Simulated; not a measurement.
# Nb2Br8, a composed functional: a self-consistent calculation at fixed positions

Program: an electronic-structure code (development build), plane waves with its own PAW datasets. The cell matches entry 7702079 of the Crystallography Open Database, at 0.977 times its volume per atom.

## Input

Lengths are in Å, energies in eV and positions fractional. Keys for the starting density, mixing and convergence are left out.

```yaml
crystal:
  lattice:
    - [-4.45250053, 3.56373314, 4.64222624]
    - [4.09388937, -3.56373314, 4.64222624]
    - [4.45250053, 3.56373314, -4.64222624]
  atoms:
    - { symbol: Nb, position: [0.2168, 0.0, 0.2168] }
    - { symbol: Nb, position: [0.7832, 0.0, 0.7832] }
    - { symbol: Br, position: [0.2175, 0.2574, 0.0399] }
    - { symbol: Br, position: [0.7825, 0.7426, 0.9601] }
    - { symbol: Br, position: [0.29182, 0.74746, 0.98544] }
    - { symbol: Br, position: [0.23798, 0.25254, 0.54436] }
    - { symbol: Br, position: [0.70818, 0.25254, 0.01456] }
    - { symbol: Br, position: [0.76202, 0.74746, 0.45564] }
    - { symbol: Br, position: [0.6951, 0.2212, 0.5261] }
    - { symbol: Br, position: [0.3049, 0.7788, 0.4739] }
kpoints:
  mp_grid: { grid: [3, 3, 4], shift: [0.5, 0.5, 0.5] }
magnetization:
  spin_polarized: false
scf:
  occupations: { method: fermi_dirac, width: 0.0821 }
hamiltonian:
  pseudopotentials: { kind: paw }
  xc: { exchange: { b88: 0.59, slater: 0.41 }, correlation: lda }
basis:
  ecutwfc: 420
```

## Result

- Free energy: -31309.6965 eV per cell, -3130.9696 eV per atom (its zero depends on the PAW datasets)
- Energy extrapolated to zero smearing: -31309.6949 eV per cell
- Valence electrons: 82
- k-points at the start of the run: 18
- Spin: not polarised

Electrons near each atom are the smooth valence density's integral over a sphere (radii in Å: Nb 1.40, Br 1.40). The spheres may overlap, only waves up to 11 Å⁻¹ are summed, and the values aren't ionic charges.

| Atom | Electrons |
|---|---|
| Nb 1 | 11.33 |
| Nb 2 | 11.33 |
| Br 3 | 6.16 |
| Br 4 | 6.16 |
| Br 5 | 6.13 |
| Br 6 | 6.13 |
| Br 7 | 6.13 |
| Br 8 | 6.13 |
| Br 9 | 6.13 |
| Br 10 | 6.13 |

Long-wave Fourier components of the smooth valence density, as its integral over the cell times exp(-iG·r), in electrons:

| h k l | d, Å | Re | Im |
|---|---|---|---|
| 1 0 -1 | 6.410 | 24.4 | 0.00 |
| 0 1 0 | 6.168 | 22.7 | 0.00 |
| 0 1 -1 | 5.654 | 0.87 | 0.00 |
| 1 0 0 | 5.654 | 0.87 | 0.00 |
| 1 -1 0 | 5.472 | 4.27 | 0.00 |
| 0 0 1 | 5.472 | 4.27 | 0.00 |
| 1 1 -1 | 4.642 | 20.9 | 0.00 |
| 1 -1 -1 | 4.270 | 17.3 | 0.00 |
| 1 1 -2 | 3.584 | 3.10 | 0.00 |
| 2 0 -1 | 3.584 | 3.10 | 0.00 |
| 1 -1 1 | 3.564 | -14.0 | 0.00 |
| 0 2 -1 | 3.498 | 2.23 | 0.00 |
| 1 1 0 | 3.498 | 2.23 | 0.00 |
| 1 0 -2 | 3.447 | 4.51 | 0.00 |

This state isn't known to be the ground state.
